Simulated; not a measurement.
# Ga2Pt2Mn2, PBE: a self-consistent calculation at fixed positions

Program: an electronic-structure code (development build), plane waves with its own PAW datasets. The cell is a slab in vacuum. It was generated, and needn't be a real material.

## Input

Lengths are in Å, energies in eV and positions fractional. Keys for the starting density, mixing and convergence are left out.

```yaml
crystal:
  lattice:
    - [5.492333, 0.0, 0.0]
    - [0.024298, -4.257451, 0.0]
    - [0.0, 0.0, 12.604997]
  atoms:
    - { symbol: Ga, position: [0.749563, 0.265449, 0.252521] }
    - { symbol: Ga, position: [0.23984, 0.228432, 0.045694] }
    - { symbol: Pt, position: [0.238418, 0.278017, 0.242173] }
    - { symbol: Pt, position: [0.73882, 0.258229, 0.042864] }
    - { symbol: Mn, position: [0.986596, 0.755917, 0.149222] }
    - { symbol: Mn, position: [0.493353, 0.745936, 0.142889] }
kpoints:
  mp_grid: { grid: [4, 4, 1], shift: [0.0, 0.0, 0.0] }
magnetization:
  spin_polarized: false
scf:
  occupations: { method: fermi_dirac }
  lower_state_search: "off"
hamiltonian:
  pseudopotentials: { kind: paw }
  xc: pbe
basis:
  ecutwfc: 420
```

## Result

- Free energy: -40405.1234 eV per cell, -6734.1872 eV per atom (its zero depends on the PAW datasets)
- Energy extrapolated to zero smearing: -40404.8929 eV per cell
- Valence electrons: 92
- k-points at the start of the run: 10
- Spin: not polarised

Electrons near each atom are the smooth valence density's integral over a sphere (radii in Å: Ga 1.40, Pt 1.40, Mn 1.40). The spheres may overlap, only waves up to 11 Å⁻¹ are summed, and the values aren't ionic charges.

| Atom | Electrons |
|---|---|
| Ga 1 | 11.86 |
| Ga 2 | 11.95 |
| Pt 3 | 16.84 |
| Pt 4 | 16.78 |
| Mn 5 | 14.16 |
| Mn 6 | 14.15 |

Long-wave Fourier components of the smooth valence density, as the integral over the cell of the density times exp(-iG·r), in electrons:

| h k l | d, Å | Re | Im |
|---|---|---|---|
| 0 0 1 | 12.605 | 47.4 | -61.5 |
| 0 0 2 | 6.303 | -11.2 | -42.0 |
| 1 0 0 | 5.492 | 0.70 | 0.58 |
| 1 0 1 | 5.035 | -3.17 | 1.84 |
| 1 0 -1 | 5.035 | 1.76 | 4.37 |
| 0 1 0 | 4.258 | -2.60 | -23.7 |
| 0 0 3 | 4.202 | -7.85 | -3.10 |
| 1 0 2 | 4.141 | -2.01 | 6.11 |
| 1 0 -2 | 4.141 | -2.28 | 5.49 |
| 0 1 1 | 4.034 | -10.3 | -5.66 |
| 0 1 -1 | 4.034 | 11.6 | -11.7 |
| 0 1 2 | 3.528 | 12.7 | -3.08 |
| 0 1 -2 | 3.528 | -5.47 | -2.42 |
| 1 1 0 | 3.374 | 0.44 | -1.34 |

This state isn't known to be the ground state. Spin polarisation was switched off, and a magnetic state may lie much lower.
